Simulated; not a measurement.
# BeK4As2, r2SCAN: a self-consistent calculation at fixed positions

Program: an electronic-structure code (development build), plane waves with its own PAW datasets. The cell is a slab in vacuum. It was generated, and needn't be a real material.

## Input

Lengths are in Å, energies in eV and positions fractional. Keys for the starting density, mixing and convergence are left out.

```yaml
crystal:
  lattice:
    - [5.445591, 0.0, 0.0]
    - [-2.148527, 8.797416, 0.0]
    - [0.0, 0.0, 20.74846772]
  atoms:
    - { symbol: Be, position: [0.116831, 0.959366, 0.46342643] }
    - { symbol: K, position: [0.674705, 0.063145, 0.541362] }
    - { symbol: K, position: [0.043969, 0.785915, 0.59033119] }
    - { symbol: As, position: [0.249989, 0.202803, 0.48128054] }
    - { symbol: As, position: [0.013228, 0.740801, 0.43972014] }
    - { symbol: K, position: [0.444956, 0.578909, 0.51036546] }
    - { symbol: K, position: [0.839707, 0.370418, 0.40966881] }
kpoints:
  mp_grid: { grid: [4, 2, 1], shift: [0.0, 0.5, 0.0] }
magnetization:
  spin_polarized: false
scf:
  occupations: { method: fermi_dirac }
  lower_state_search: "off"
hamiltonian:
  pseudopotentials: { kind: paw }
  xc: r2scan
efield:
  axis: 3
  dipole_correction: true
  amplitude: 0.218
basis:
  ecutwfc: 500
```

## Result

- Free energy: -15993.1736 eV per cell, -2284.7391 eV per atom (its zero depends on the PAW datasets)
- Energy extrapolated to zero smearing: -15993.1063 eV per cell
- Valence electrons: 68
- k-points at the start of the run: 4
- Spin: not polarised

Electrons near each atom are the smooth valence density's integral over a sphere (radii in Å: Be 1.31, K 1.40, As 1.40). The spheres may overlap, only waves up to 11 Å⁻¹ are summed, and the values aren't ionic charges.

| Atom | Electrons |
|---|---|
| Be 1 | 2.03 |
| K 2 | 7.85 |
| K 3 | 7.85 |
| As 4 | 14.04 |
| As 5 | 14.10 |
| K 6 | 7.83 |
| K 7 | 7.81 |

Long-wave Fourier components of the smooth valence density, as its integral over the cell times exp(-iG·r), in electrons:

| h k l | d, Å | Re | Im |
|---|---|---|---|
| 0 0 1 | 20.748 | -62.9 | -5.07 |
| 0 0 2 | 10.374 | 49.3 | 9.24 |
| 0 1 0 | 8.797 | 1.76 | 3.75 |
| 0 1 1 | 8.099 | -4.79 | 2.17 |
| 0 1 -1 | 8.099 | 0.74 | -7.19 |
| 0 0 3 | 6.916 | -31.6 | -11.7 |
| 0 1 2 | 6.710 | 6.59 | -8.56 |
| 0 1 -2 | 6.710 | -1.28 | 7.04 |
| 0 1 3 | 5.437 | -6.04 | 13.4 |
| 0 1 -3 | 5.437 | -0.41 | -3.48 |
| 1 0 0 | 5.290 | 14.9 | -7.42 |
| 0 0 4 | 5.187 | 14.8 | 12.2 |
| 1 0 1 | 5.126 | -11.6 | 3.28 |
| 1 0 -1 | 5.126 | -12.9 | 12.6 |

This state isn't known to be the ground state.
